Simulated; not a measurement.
# Bi2Cl3Cu2S2, PBE: a self-consistent calculation at fixed positions

Program: an electronic-structure code (development build), plane waves with its own PAW datasets. The cell is a crystal's, with a point defect. It was generated, and needn't be a real material.

## Input

Lengths are in Å, energies in eV and positions fractional. Keys for the starting density, mixing and convergence are left out.

```yaml
crystal:
  lattice:
    - [4.07123, -0.044496, 0.005589]
    - [2.107287, -6.505624, 0.030276]
    - [-0.012106, 0.036956, -8.631462]
  atoms:
    - { symbol: Bi, position: [0.304761, 0.401703, 0.756769] }
    - { symbol: Bi, position: [0.722665, 0.601858, 0.24923] }
    - { symbol: Cl, position: [0.341504, 0.290037, 0.443404] }
    - { symbol: Cl, position: [0.662715, 0.703691, 0.93807] }
    - { symbol: Cl, position: [0.637938, 0.71013, 0.573893] }
    - { symbol: Cu, position: [0.011296, 0.995801, 0.49591], spin: 1.0 }
    - { symbol: Cu, position: [0.013642, 0.987254, 0.983792], spin: 1.0 }
    - { symbol: S, position: [0.924089, 0.119227, 0.750973] }
    - { symbol: S, position: [0.049157, 0.887525, 0.236547] }
kpoints:
  mp_grid: { grid: [5, 3, 2], shift: [0.0, 0.5, 0.0] }
magnetization:
  spin_polarized: true
scf:
  occupations: { method: fermi_dirac, width: 0.062 }
hamiltonian:
  pseudopotentials: { kind: paw }
  xc: pbe
total_charge: -2
basis:
  ecutwfc: 420
```

## Result

- Free energy: -43073.7509 eV per cell, -4785.9723 eV per atom (its zero depends on the PAW datasets)
- Energy extrapolated to zero smearing: -43073.7172 eV per cell
- Valence electrons: 103
- k-points at the start of the run: 16
- Spin: collinear, with every site's spin moment under 0.01 μB

Electrons near each atom are the smooth valence density's integral over a sphere (radii in Å: Bi 1.40, Cl 1.28, Cu 1.40, S 1.32). The spheres may overlap, only waves up to 11 Å⁻¹ are summed, and the values aren't ionic charges.

| Atom | Electrons |
|---|---|
| Bi 1 | 12.79 |
| Bi 2 | 12.75 |
| Cl 3 | 6.24 |
| Cl 4 | 6.25 |
| Cl 5 | 6.23 |
| Cu 6 | 18.40 |
| Cu 7 | 18.55 |
| S 8 | 5.46 |
| S 9 | 5.42 |

Long-wave Fourier components of the smooth valence density, as its integral over the cell times exp(-iG·r), in electrons:

| h k l | d, Å | Re | Im |
|---|---|---|---|
| 0 0 1 | 8.631 | -4.78 | 4.47 |
| 0 1 0 | 6.482 | 17.7 | 7.68 |
| 0 1 -1 | 5.204 | -12.6 | 5.69 |
| 0 1 1 | 5.162 | 14.0 | 6.25 |
| 0 0 2 | 4.316 | 14.0 | 7.09 |
| 1 1 0 | 3.908 | 22.9 | -3.39 |
| 1 0 0 | 3.859 | 25.7 | 1.95 |
| 0 1 -2 | 3.606 | 34.6 | 1.50 |
| 0 1 2 | 3.578 | 42.2 | 6.16 |
| 1 1 -1 | 3.567 | 13.4 | -3.51 |
| 1 1 1 | 3.553 | -8.63 | 0.10 |
| 1 0 1 | 3.523 | 13.7 | 1.32 |
| 1 0 -1 | 3.523 | -8.45 | 4.97 |
| 0 2 0 | 3.241 | 25.7 | 0.98 |

This state isn't known to be the ground state.
